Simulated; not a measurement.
# As2Cu6S8, r2SCAN: a self-consistent calculation at fixed positions

Program: an electronic-structure code (development build), plane waves with its own PAW datasets. The cell matches entry 9014599 of the Crystallography Open Database, at 0.987 times its volume per atom.

## Input

Lengths are in Å, energies in eV and positions fractional. Keys for the starting density, mixing and convergence are left out.

```yaml
crystal:
  lattice:
    - [7.36572814, 0.0, 0.0]
    - [0.0, 6.39909454, 0.0]
    - [0.0, 0.0, 6.11736713]
  atoms:
    - { symbol: As, position: [0.0, 0.1726, 0.0014] }
    - { symbol: As, position: [0.5, 0.8274, 0.5014] }
    - { symbol: Cu, position: [0.0, 0.8467, 0.5016] }
    - { symbol: Cu, position: [0.5, 0.1533, 0.0016] }
    - { symbol: Cu, position: [0.7523, 0.6745, 0.0097] }
    - { symbol: Cu, position: [0.7477, 0.3255, 0.5097] }
    - { symbol: Cu, position: [0.2477, 0.6745, 0.0097] }
    - { symbol: Cu, position: [0.2523, 0.3255, 0.5097] }
    - { symbol: S, position: [0.0, 0.1777, 0.3589] }
    - { symbol: S, position: [0.5, 0.8223, 0.8589] }
    - { symbol: S, position: [0.0, 0.8517, 0.8763] }
    - { symbol: S, position: [0.5, 0.1483, 0.3763] }
    - { symbol: S, position: [0.7436, 0.6648, 0.3811] }
    - { symbol: S, position: [0.7564, 0.3352, 0.8811] }
    - { symbol: S, position: [0.2564, 0.6648, 0.3811] }
    - { symbol: S, position: [0.2436, 0.3352, 0.8811] }
kpoints:
  mp_grid: { grid: [3, 3, 3], shift: [0.0, 0.5, 0.0] }
magnetization:
  spin_polarized: false
scf:
  occupations: { method: fermi_dirac }
  lower_state_search: "off"
hamiltonian:
  pseudopotentials: { kind: paw }
  xc: r2scan
basis:
  ecutwfc: 500
```

## Result

- Free energy: -56767.5169 eV per cell, -3547.9698 eV per atom (its zero depends on the PAW datasets)
- Energy extrapolated to zero smearing: -56767.5116 eV per cell
- Valence electrons: 192
- k-points at the start of the run: 8
- Spin: not polarised

Electrons near each atom are the smooth valence density's integral over a sphere (radii in Å: As 1.40, Cu 1.40, S 1.32). The spheres may overlap, only waves up to 11 Å⁻¹ are summed, and the values aren't ionic charges.

| Atom | Electrons |
|---|---|
| As 1 | 14.60 |
| As 2 | 14.60 |
| Cu 3 | 18.73 |
| Cu 4 | 18.73 |
| Cu 5 | 18.80 |
| Cu 6 | 18.80 |
| Cu 7 | 18.80 |
| Cu 8 | 18.80 |
| S 9 | 5.58 |
| S 10 | 5.58 |
| S 11 | 5.55 |
| S 12 | 5.55 |
| S 13 | 5.53 |
| S 14 | 5.53 |
| S 15 | 5.53 |
| S 16 | 5.53 |

Long-wave Fourier components of the smooth valence density, as its integral over the cell times exp(-iG·r), in electrons:

| h k l | d, Å | Re | Im |
|---|---|---|---|
| 0 1 0 | 6.399 | 0.51 | 0.00 |
| 1 1 0 | 4.831 | 0.00 | 5.37 |
| 1 -1 0 | 4.831 | 0.00 | -5.37 |
| 1 0 1 | 4.706 | -6.97 | -0.08 |
| 1 0 -1 | 4.706 | -6.97 | 0.08 |
| 0 1 1 | 4.422 | 2.35 | 9.51 |
| 0 1 -1 | 4.422 | -2.35 | 9.51 |
| 1 1 1 | 3.791 | -7.23 | 0.40 |
| 1 1 -1 | 3.791 | -7.23 | -0.40 |
| 1 -1 1 | 3.791 | -7.23 | 0.40 |
| 1 -1 -1 | 3.791 | -7.23 | -0.40 |
| 2 0 0 | 3.683 | -9.48 | 0.00 |
| 0 2 0 | 3.200 | -67.7 | 0.00 |
| 2 1 0 | 3.192 | 65.9 | 0.00 |

This state isn't known to be the ground state.
